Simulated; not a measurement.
# O2HgK2, PBE: a self-consistent calculation at fixed positions

Program: an electronic-structure code (development build), plane waves with its own PAW datasets. The cell is a known structure type with other elements put in, then strained and with its atoms displaced. It was generated, and needn't be a real material.

## Input

Lengths are in Å, energies in eV and positions fractional. Keys for the starting density, mixing and convergence are left out.

```yaml
crystal:
  lattice:
    - [-0.057874, 4.19852, 0.019526]
    - [4.287745, -0.057874, -0.001357]
    - [2.1172, 2.037757, -7.035327]
  atoms:
    - { symbol: O, position: [0.159261, 0.166068, 0.72309] }
    - { symbol: O, position: [0.878501, 0.892661, 0.264693] }
    - { symbol: Hg, position: [0.067553, 0.024431, 0.999633] }
    - { symbol: K, position: [0.349398, 0.334248, 0.330762] }
    - { symbol: K, position: [0.623788, 0.651971, 0.673953] }
kpoints:
  mp_grid: { grid: [5, 5, 3], shift: [0.0, 0.5, 0.0] }
magnetization:
  spin_polarized: false
scf:
  occupations: { method: fermi_dirac }
  lower_state_search: "off"
hamiltonian:
  pseudopotentials: { kind: paw }
  xc: pbe
basis:
  ecutwfc: 420
```

## Result

- Free energy: -18023.9631 eV per cell, -3604.7926 eV per atom (its zero depends on the PAW datasets)
- Energy extrapolated to zero smearing: -18023.9631 eV per cell
- Valence electrons: 50
- k-points at the start of the run: 38
- Spin: not polarised

Electrons near each atom are the smooth valence density's integral over a sphere (radii in Å: O 0.95, Hg 1.40, K 1.40). The spheres may overlap, only waves up to 11 Å⁻¹ are summed, and the values aren't ionic charges.

| Atom | Electrons |
|---|---|
| O 1 | 5.58 |
| O 2 | 5.61 |
| Hg 3 | 19.02 |
| K 4 | 7.82 |
| K 5 | 7.83 |

Long-wave Fourier components of the smooth valence density, as the integral over the cell of the density times exp(-iG·r), in electrons:

| h k l | d, Å | Re | Im |
|---|---|---|---|
| 0 0 1 | 7.044 | 9.14 | 0.11 |
| 0 1 1 | 4.101 | 16.0 | -3.50 |
| 0 1 0 | 4.100 | 15.1 | -3.92 |
| 1 0 0 | 4.033 | 12.3 | -7.73 |
| 1 0 1 | 4.012 | 16.4 | -7.08 |
| 0 0 2 | 3.522 | -2.20 | -0.50 |
| 0 1 2 | 3.167 | 15.7 | -0.94 |
| 0 1 -1 | 3.165 | 15.7 | 0.33 |
| 1 0 -1 | 3.144 | 14.1 | -3.12 |
| 1 0 2 | 3.115 | 14.5 | -4.36 |
| 1 -1 0 | 3.041 | 31.3 | -2.37 |
| 1 1 1 | 2.959 | 28.6 | -7.94 |
| 1 -1 -1 | 2.799 | 6.56 | -3.37 |
| 1 -1 1 | 2.785 | 4.68 | -3.32 |

This state isn't known to be the ground state.
